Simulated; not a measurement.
# HO6Ba2Re, r2SCANh: a self-consistent calculation at fixed positions

Program: an electronic-structure code (development build), plane waves with its own PAW datasets. The cell is a known structure type with other elements put in, at an estimated volume. It was generated, and needn't be a real material.

## Input

Lengths are in Å, energies in eV and positions fractional. Keys for the starting density, mixing and convergence are left out.

```yaml
crystal:
  lattice:
    - [0.0, 3.975292, 3.975292]
    - [3.975292, 0.0, 3.975292]
    - [3.975292, 3.975292, 0.0]
  atoms:
    - { symbol: H, position: [0.5, 0.5, 0.5] }
    - { symbol: O, position: [0.75, 0.25, 0.25] }
    - { symbol: O, position: [0.25, 0.75, 0.25] }
    - { symbol: O, position: [0.25, 0.75, 0.75] }
    - { symbol: O, position: [0.75, 0.25, 0.75] }
    - { symbol: O, position: [0.25, 0.25, 0.75] }
    - { symbol: O, position: [0.75, 0.75, 0.25] }
    - { symbol: Ba, position: [0.25, 0.25, 0.25] }
    - { symbol: Ba, position: [0.75, 0.75, 0.75] }
    - { symbol: Re, position: [0.0, 0.0, 0.0] }
kpoints:
  mp_grid: { grid: [2, 2, 2], shift: [0, 0, 0] }
magnetization:
  spin_polarized: false
scf:
  occupations: { method: fermi_dirac }
hamiltonian:
  pseudopotentials: { kind: paw }
  xc: r2scanh
basis:
  ecutwfc: 500
```

## Result

The hybrid ran on the mesh above. Its free energy and density were then corrected to a 4×4×4 mesh, by adding the change that an r2SCAN run showed between the two meshes.

- Free energy: -26236.8181 eV per cell, -2623.6818 eV per atom (its zero depends on the PAW datasets)
- Valence electrons: 72
- k-points at the start of the run: 3
- Spin: not polarised

Electrons near each atom are the smooth valence density's integral over a sphere (radii in Å: H 0.66, O 0.95, Ba 1.40, Re 1.40). The spheres may overlap, only waves up to 11 Å⁻¹ are summed, and the values aren't ionic charges.

| Atom | Electrons |
|---|---|
| H 1 | 0.25 |
| O 2 | 5.66 |
| O 3 | 5.66 |
| O 4 | 5.66 |
| O 5 | 5.66 |
| O 6 | 5.66 |
| O 7 | 5.66 |
| Ba 8 | 7.41 |
| Ba 9 | 7.41 |
| Re 10 | 14.05 |

Long-wave Fourier components of the smooth valence density, as its integral over the cell times exp(-iG·r), in electrons:

| h k l | d, Å | Re | Im |
|---|---|---|---|
| 0 0 1 | 4.590 | 10.3 | 0.00 |
| 0 1 0 | 4.590 | 10.3 | 0.00 |
| 1 0 0 | 4.590 | 10.3 | 0.00 |
| 1 1 1 | 4.590 | 10.3 | 0.00 |
| 0 1 1 | 3.975 | 10.5 | 0.00 |
| 1 0 1 | 3.975 | 10.5 | 0.00 |
| 1 1 0 | 3.975 | 10.5 | 0.00 |
| 0 1 -1 | 2.811 | 5.11 | 0.00 |
| 1 0 -1 | 2.811 | 5.11 | 0.00 |
| 1 1 2 | 2.811 | 5.11 | 0.00 |
| 1 2 1 | 2.811 | 5.11 | 0.00 |
| 1 -1 0 | 2.811 | 5.11 | 0.00 |
| 2 1 1 | 2.811 | 5.11 | 0.00 |
| 0 1 2 | 2.397 | 5.76 | 0.00 |

This state isn't known to be the ground state.
